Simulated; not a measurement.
# Bi2CaC2O8Se, PBE: a self-consistent calculation at fixed positions

Program: an electronic-structure code (development build), plane waves with its own PAW datasets. The cell is a crystal's, with a point defect. It was generated, and needn't be a real material.

## Input

Lengths are in Å, energies in eV and positions fractional. Keys for the starting density, mixing and convergence are left out.

```yaml
crystal:
  lattice:
    - [0.040613, 4.09158, -0.061412]
    - [4.030822, 0.040599, 0.072255]
    - [1.827679, 2.242846, -11.685435]
  atoms:
    - { symbol: Bi, position: [0.69752, 0.68073, 0.611689] }
    - { symbol: Bi, position: [0.291087, 0.304916, 0.38953] }
    - { symbol: Ca, position: [0.483196, 0.496284, 0.006174] }
    - { symbol: C, position: [0.922186, 0.91062, 0.175611] }
    - { symbol: C, position: [0.046659, 0.081298, 0.826061] }
    - { symbol: O, position: [0.271217, 0.743354, 0.493455] }
    - { symbol: O, position: [0.742411, 0.249827, 0.513493] }
    - { symbol: O, position: [0.653796, 0.932861, 0.118287] }
    - { symbol: O, position: [0.259506, 0.980776, 0.10991] }
    - { symbol: O, position: [0.357215, 0.021818, 0.877767] }
    - { symbol: O, position: [0.733768, 0.068557, 0.877644] }
    - { symbol: O, position: [0.857163, 0.889866, 0.299677] }
    - { symbol: O, position: [0.149808, 0.096299, 0.678512] }
    - { symbol: Se, position: [0.950374, 0.36705, 0.19165] }
kpoints:
  mp_grid: { grid: [5, 5, 2], shift: [0.0, 0.0, 0.5] }
magnetization:
  spin_polarized: true
scf:
  occupations: { method: fermi_dirac }
hamiltonian:
  pseudopotentials: { kind: paw }
  xc: pbe
total_charge: -1
basis:
  ecutwfc: 420
```

## Result

- Free energy: -37094.9054 eV per cell, -2649.6361 eV per atom (its zero depends on the PAW datasets)
- Energy extrapolated to zero smearing: -37094.8379 eV per cell
- Valence electrons: 113
- k-points at the start of the run: 25
- Spin: collinear, with every site's spin moment under 0.01 μB

Electrons near each atom are the smooth valence density's integral over a sphere (radii in Å: Bi 1.40, Ca 1.40, C 1.06, O 0.95, Se 1.40). The spheres may overlap, only waves up to 11 Å⁻¹ are summed, and the values aren't ionic charges.

| Atom | Electrons |
|---|---|
| Bi 1 | 12.58 |
| Bi 2 | 12.60 |
| Ca 3 | 8.52 |
| C 4 | 4.97 |
| C 5 | 4.41 |
| O 6 | 5.59 |
| O 7 | 5.61 |
| O 8 | 5.86 |
| O 9 | 5.84 |
| O 10 | 5.75 |
| O 11 | 5.98 |
| O 12 | 5.75 |
| O 13 | 5.48 |
| Se 14 | 15.62 |

Long-wave Fourier components of the smooth valence density, as its integral over the cell times exp(-iG·r), in electrons:

| h k l | d, Å | Re | Im |
|---|---|---|---|
| 0 0 1 | 11.681 | -2.09 | -14.4 |
| 0 0 2 | 5.841 | 2.93 | -11.8 |
| 1 0 1 | 4.049 | -3.18 | -10.5 |
| 1 0 0 | 4.008 | 2.84 | 3.43 |
| 0 1 0 | 3.994 | 8.98 | -9.65 |
| 0 1 1 | 3.946 | 1.46 | 5.41 |
| 0 0 3 | 3.894 | -12.9 | 6.29 |
| 1 0 2 | 3.667 | -8.56 | -12.5 |
| 0 1 -1 | 3.632 | 16.5 | -10.8 |
| 1 0 -1 | 3.576 | -1.54 | 12.8 |
| 0 1 2 | 3.526 | 4.64 | 11.5 |
| 1 0 3 | 3.125 | -33.6 | 0.71 |
| 0 1 -2 | 3.107 | -18.2 | -0.20 |
| 1 0 -2 | 3.032 | -34.5 | 2.13 |

This state isn't known to be the ground state.
